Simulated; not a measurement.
# Si2Te4S8Cd2, r2SCAN: a self-consistent calculation at fixed positions

Program: an electronic-structure code (development build), plane waves with its own PAW datasets. The cell is a known structure type with other elements put in, then strained and with its atoms displaced. It was generated, and needn't be a real material.

## Input

Lengths are in Å, energies in eV and positions fractional. Keys for the starting density, mixing and convergence are left out.

```yaml
crystal:
  lattice:
    - [8.304892, -0.071197, -0.053345]
    - [-0.060705, 7.007503, -0.131259]
    - [-0.043869, -0.1266, 6.94945]
  atoms:
    - { symbol: Si, position: [0.993261, 0.666062, 0.374255] }
    - { symbol: Si, position: [0.502114, 0.346178, 0.874925] }
    - { symbol: Te, position: [0.258265, 0.164392, 0.381876] }
    - { symbol: Te, position: [0.253593, 0.836795, 0.876466] }
    - { symbol: Te, position: [0.751328, 0.173178, 0.368726] }
    - { symbol: Te, position: [0.751155, 0.837595, 0.882898] }
    - { symbol: S, position: [0.99427, 0.671824, 0.004308] }
    - { symbol: S, position: [0.505286, 0.332392, 0.508773] }
    - { symbol: S, position: [0.254342, 0.175182, 0.999748] }
    - { symbol: S, position: [0.265946, 0.83113, 0.50962] }
    - { symbol: S, position: [0.747977, 0.166168, 0.001281] }
    - { symbol: S, position: [0.754019, 0.823956, 0.504914] }
    - { symbol: S, position: [0.001921, 0.335413, 0.502412] }
    - { symbol: S, position: [0.501888, 0.67202, 0.998069] }
    - { symbol: Cd, position: [0.993947, 0.337316, 0.870501] }
    - { symbol: Cd, position: [0.498998, 0.669279, 0.389086] }
kpoints:
  mp_grid: { grid: [2, 3, 3], shift: [0.5, 0.5, 0.0] }
magnetization:
  spin_polarized: false
scf:
  occupations: { method: fermi_dirac }
  lower_state_search: "off"
hamiltonian:
  pseudopotentials: { kind: paw }
  xc: r2scan
basis:
  ecutwfc: 500
```

## Result

- Free energy: -53031.0938 eV per cell, -3314.4434 eV per atom (its zero depends on the PAW datasets)
- Energy extrapolated to zero smearing: -53030.9046 eV per cell
- Valence electrons: 160
- k-points at the start of the run: 9
- Spin: not polarised

Electrons near each atom are the smooth valence density's integral over a sphere (radii in Å: Si 1.40, Te 1.40, S 1.32, Cd 1.40). The spheres may overlap, only waves up to 11 Å⁻¹ are summed, and the values aren't ionic charges.

| Atom | Electrons |
|---|---|
| Si 1 | 2.88 |
| Si 2 | 2.95 |
| Te 3 | 14.09 |
| Te 4 | 14.10 |
| Te 5 | 14.09 |
| Te 6 | 14.14 |
| S 7 | 5.37 |
| S 8 | 5.37 |
| S 9 | 5.33 |
| S 10 | 5.38 |
| S 11 | 5.40 |
| S 12 | 5.36 |
| S 13 | 5.35 |
| S 14 | 5.38 |
| Cd 15 | 18.73 |
| Cd 16 | 18.79 |

Long-wave Fourier components of the smooth valence density, as its integral over the cell times exp(-iG·r), in electrons:

| h k l | d, Å | Re | Im |
|---|---|---|---|
| 1 0 0 | 8.303 | -1.49 | 1.19 |
| 0 1 0 | 7.003 | 6.54 | 0.23 |
| 0 0 1 | 6.945 | -0.90 | 1.70 |
| 1 -1 0 | 5.400 | -1.82 | 24.3 |
| 1 0 -1 | 5.362 | 21.1 | -18.2 |
| 1 1 0 | 5.308 | -0.58 | -26.3 |
| 1 0 1 | 5.293 | 22.8 | 21.5 |
| 0 1 -1 | 5.026 | 9.07 | 8.12 |
| 0 1 1 | 4.842 | -6.34 | 6.33 |
| 1 -1 1 | 4.305 | -11.2 | -9.55 |
| 1 1 -1 | 4.294 | -11.6 | 11.7 |
| 1 -1 -1 | 4.223 | -9.12 | 8.95 |
| 2 0 0 | 4.152 | -11.2 | 4.54 |
| 1 1 1 | 4.145 | -7.83 | -7.09 |

This state isn't known to be the ground state.
